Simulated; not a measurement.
# Pb2Se2SnLi2Au, LDA: a self-consistent calculation at fixed positions

Program: an electronic-structure code (development build), plane waves with its own PAW datasets. The cell is a stack of two films. It was generated, and needn't be a real material.

## Input

Lengths are in Å, energies in eV and positions fractional. Keys for the starting density, mixing and convergence are left out.

```yaml
crystal:
  lattice:
    - [4.47631, -0.024044, -0.070111]
    - [2.217332, 3.924927, -0.00688]
    - [-0.176536, 0.081918, 11.429255]
  atoms:
    - { symbol: Pb, position: [0.161388, 0.30341, 0.242929] }
    - { symbol: Pb, position: [0.492192, 0.659113, 0.525026] }
    - { symbol: Se, position: [0.405785, 0.725133, 0.066657] }
    - { symbol: Se, position: [0.819296, 0.976734, 0.362766] }
    - { symbol: Sn, position: [0.257868, 0.110421, 0.942907] }
    - { symbol: Li, position: [0.639905, 0.427608, 0.750411] }
    - { symbol: Li, position: [0.338775, 0.055552, 0.670343] }
    - { symbol: Au, position: [0.036532, 0.730052, 0.845867] }
kpoints:
  mp_grid: { grid: [5, 5, 2], shift: [0.0, 0.5, 0.5] }
magnetization:
  spin_polarized: false
scf:
  occupations: { method: fermi_dirac }
  lower_state_search: "off"
hamiltonian:
  pseudopotentials: { kind: paw }
  xc: lda
basis:
  ecutwfc: 420
```

## Result

- Free energy: -53117.3432 eV per cell, -6639.6679 eV per atom (its zero depends on the PAW datasets)
- Energy extrapolated to zero smearing: -53117.2819 eV per cell
- Valence electrons: 99
- k-points at the start of the run: 25
- Spin: not polarised

Electrons near each atom are the smooth valence density's integral over a sphere (radii in Å: Pb 1.40, Se 1.40, Sn 1.40, Li 1.40, Au 1.40). The spheres may overlap, only waves up to 11 Å⁻¹ are summed, and the values aren't ionic charges.

| Atom | Electrons |
|---|---|
| Pb 1 | 11.91 |
| Pb 2 | 11.99 |
| Se 3 | 15.39 |
| Se 4 | 14.89 |
| Sn 5 | 12.75 |
| Li 6 | 2.72 |
| Li 7 | 2.79 |
| Au 8 | 17.89 |

Long-wave Fourier components of the smooth valence density, as its integral over the cell times exp(-iG·r), in electrons:

| h k l | d, Å | Re | Im |
|---|---|---|---|
| 0 0 1 | 11.424 | 13.1 | -4.12 |
| 0 0 2 | 5.712 | 5.93 | 20.0 |
| 0 1 0 | 3.937 | 8.27 | 19.6 |
| 1 0 0 | 3.908 | 1.35 | -17.2 |
| 1 1 0 | 3.873 | 3.57 | -2.09 |
| 0 0 3 | 3.808 | -1.97 | 4.46 |
| 0 1 1 | 3.738 | -11.1 | -0.89 |
| 1 0 -1 | 3.736 | 0.14 | -26.0 |
| 0 1 -1 | 3.706 | 11.0 | 9.67 |
| 1 1 -1 | 3.690 | -2.28 | -9.86 |
| 1 0 1 | 3.659 | 7.99 | -20.4 |
| 1 1 1 | 3.646 | -6.95 | -4.05 |
| 1 0 -2 | 3.277 | -13.3 | -31.6 |
| 0 1 2 | 3.263 | 1.74 | 29.4 |

This state isn't known to be the ground state.
